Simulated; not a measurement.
# YbS2Na, PBE with spin-orbit coupling: a self-consistent calculation at fixed positions

Program: an electronic-structure code (development build), plane waves with its own PAW datasets. The cell matches entry 4030532 of the Crystallography Open Database, at 1.022 times its volume per atom.

## Input

Lengths are in Å, energies in eV and positions fractional. Keys for the starting density, mixing and convergence are left out.

```yaml
crystal:
  lattice:
    - [3.929947, 0.0, 0.0]
    - [-1.964973, 3.403435, 0.0]
    - [-1.964973, 1.134478, 6.627146]
  atoms:
    - { symbol: Yb, position: [0.0, 0.0, 0.0], spin: 1, spin_axis: [-0.28052, 0.16196, 0.94609] }
    - { symbol: S, position: [0.25723, 0.74277, 0.77169] }
    - { symbol: S, position: [0.74277, 0.25723, 0.22831] }
    - { symbol: Na, position: [0.5, 0.5, 0.5] }
kpoints:
  mp_grid: { grid: [5, 5, 3], shift: [0.0, 0.0, 0.0] }
magnetization:
  noncollinear: true
  spin_orbit: true
scf:
  occupations: { method: methfessel_paxton, width: 0.1032 }
hamiltonian:
  pseudopotentials: { kind: paw_fr }
  xc: pbe
basis:
  ecutwfc: 420
```

## Result

- Free energy: -17108.0277 eV per cell, -4277.0069 eV per atom (its zero depends on the PAW datasets)
- Energy extrapolated to zero smearing: -17108.0266 eV per cell
- Valence electrons: 45
- k-points at the start of the run: 38
- Spin: spinor wavefunctions
- Total spin moment of the cell: about (0.0, 0.0, -0.2) μB

Electrons near each atom are the smooth valence density's integral over a sphere (radii in Å: Yb 1.40, S 1.32, Na 1.40). The spheres may overlap, only waves up to 11 Å⁻¹ are summed, and the values aren't ionic charges. The spin moments are the program's own, under a smooth weight round each atom that overlaps its neighbours', so an atom can show some of a neighbour's spin and they needn't add up to the total.

| Atom | Electrons | Spin moment (x, y, z), μB |
|---|---|---|
| Yb 1 | 21.97 | 0.00, 0.00, -0.12 |
| S 2 | 5.38 | 0.00, 0.00, -0.03 |
| S 3 | 5.38 | 0.00, 0.00, -0.03 |
| Na 4 | 8.27 | 0.00, 0.00, 0.00 |

Long-wave Fourier components of the smooth valence density, as the integral over the cell of the density times exp(-iG·r), in electrons:

| h k l | d, Å | Re | Im |
|---|---|---|---|
| 0 0 1 | 6.627 | 14.9 | 0.00 |
| 0 1 0 | 3.355 | 10.1 | 0.00 |
| 1 0 0 | 3.355 | 10.1 | 0.00 |
| 1 -1 -1 | 3.355 | 10.1 | 0.00 |
| 0 0 2 | 3.314 | 18.1 | 0.00 |
| 0 1 1 | 3.220 | 17.8 | 0.00 |
| 1 0 -1 | 3.220 | 17.8 | 0.00 |
| 1 -1 0 | 3.220 | 17.8 | 0.00 |
| 0 1 -1 | 2.808 | 26.8 | 0.00 |
| 1 0 1 | 2.808 | 26.8 | 0.00 |
| 1 -1 -2 | 2.808 | 26.8 | 0.00 |
| 0 1 2 | 2.586 | 7.67 | 0.00 |
| 1 0 -2 | 2.586 | 7.67 | 0.00 |
| 1 -1 1 | 2.586 | 7.67 | 0.00 |

This state isn't known to be the ground state.
